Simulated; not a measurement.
# ThTi2O6, PBE: a self-consistent calculation at fixed positions

Program: an electronic-structure code (development build), plane waves with its own PAW datasets. The cell is strained, with displaced atoms. It was generated, and needn't be a real material.

## Input

Lengths are in Å, energies in eV and positions fractional. Keys for the starting density, mixing and convergence are left out.

```yaml
crystal:
  lattice:
    - [0.000189, 3.802128, -0.00027]
    - [4.880445, -1.900821, -6.0e-06]
    - [-1.509036, 1.901424, -6.127583]
  atoms:
    - { symbol: Th, position: [0.007569, 0.005366, 0.983332] }
    - { symbol: Ti, position: [0.831284, 0.248306, 0.618003] }
    - { symbol: Ti, position: [0.182151, 0.79504, 0.406218] }
    - { symbol: O, position: [0.961647, 0.642882, 0.693291] }
    - { symbol: O, position: [0.028941, 0.382742, 0.322877] }
    - { symbol: O, position: [0.629313, 0.163054, 0.87448] }
    - { symbol: O, position: [0.377051, 0.79046, 0.074566] }
    - { symbol: O, position: [0.319277, 0.133667, 0.567] }
    - { symbol: O, position: [0.763799, 0.883495, 0.402396] }
kpoints:
  mp_grid: { grid: [5, 4, 3], shift: [0.5, 0.5, 0.0] }
magnetization:
  spin_polarized: false
scf:
  occupations: { method: fermi_dirac }
  lower_state_search: "off"
hamiltonian:
  pseudopotentials: { kind: paw }
  xc: pbe
basis:
  ecutwfc: 420
```

## Result

- Free energy: -21650.5336 eV per cell, -2405.6148 eV per atom (its zero depends on the PAW datasets)
- Energy extrapolated to zero smearing: -21650.5336 eV per cell
- Valence electrons: 72
- k-points at the start of the run: 30
- Spin: not polarised

Electrons near each atom are the smooth valence density's integral over a sphere (radii in Å: Th 1.40, Ti 1.40, O 0.95). The spheres may overlap, only waves up to 11 Å⁻¹ are summed, and the values aren't ionic charges.

| Atom | Electrons |
|---|---|
| Th 1 | 8.81 |
| Ti 2 | 12.34 |
| Ti 3 | 12.36 |
| O 4 | 5.78 |
| O 5 | 5.69 |
| O 6 | 5.89 |
| O 7 | 5.72 |
| O 8 | 5.89 |
| O 9 | 5.81 |

Long-wave Fourier components of the smooth valence density, as its integral over the cell times exp(-iG·r), in electrons:

| h k l | d, Å | Re | Im |
|---|---|---|---|
| 0 0 1 | 6.128 | -12.5 | 2.77 |
| 0 1 0 | 4.739 | 14.3 | 0.24 |
| 0 1 -1 | 4.276 | -8.77 | 1.14 |
| 1 0 0 | 3.474 | 13.2 | 0.33 |
| 1 -1 1 | 3.474 | 13.1 | 1.27 |
| 0 1 1 | 3.378 | 13.9 | 1.75 |
| 1 0 1 | 3.314 | -18.2 | -0.35 |
| 1 -1 0 | 3.313 | -16.2 | -1.42 |
| 0 0 2 | 3.064 | 8.41 | 2.79 |
| 0 1 -2 | 2.910 | 18.7 | -1.55 |
| 1 -1 2 | 2.796 | 3.04 | 0.54 |
| 1 0 -1 | 2.796 | 0.35 | 0.69 |
| 1 0 2 | 2.560 | -3.84 | -3.23 |
| 1 -1 -1 | 2.560 | -3.91 | 5.78 |

This state isn't known to be the ground state.
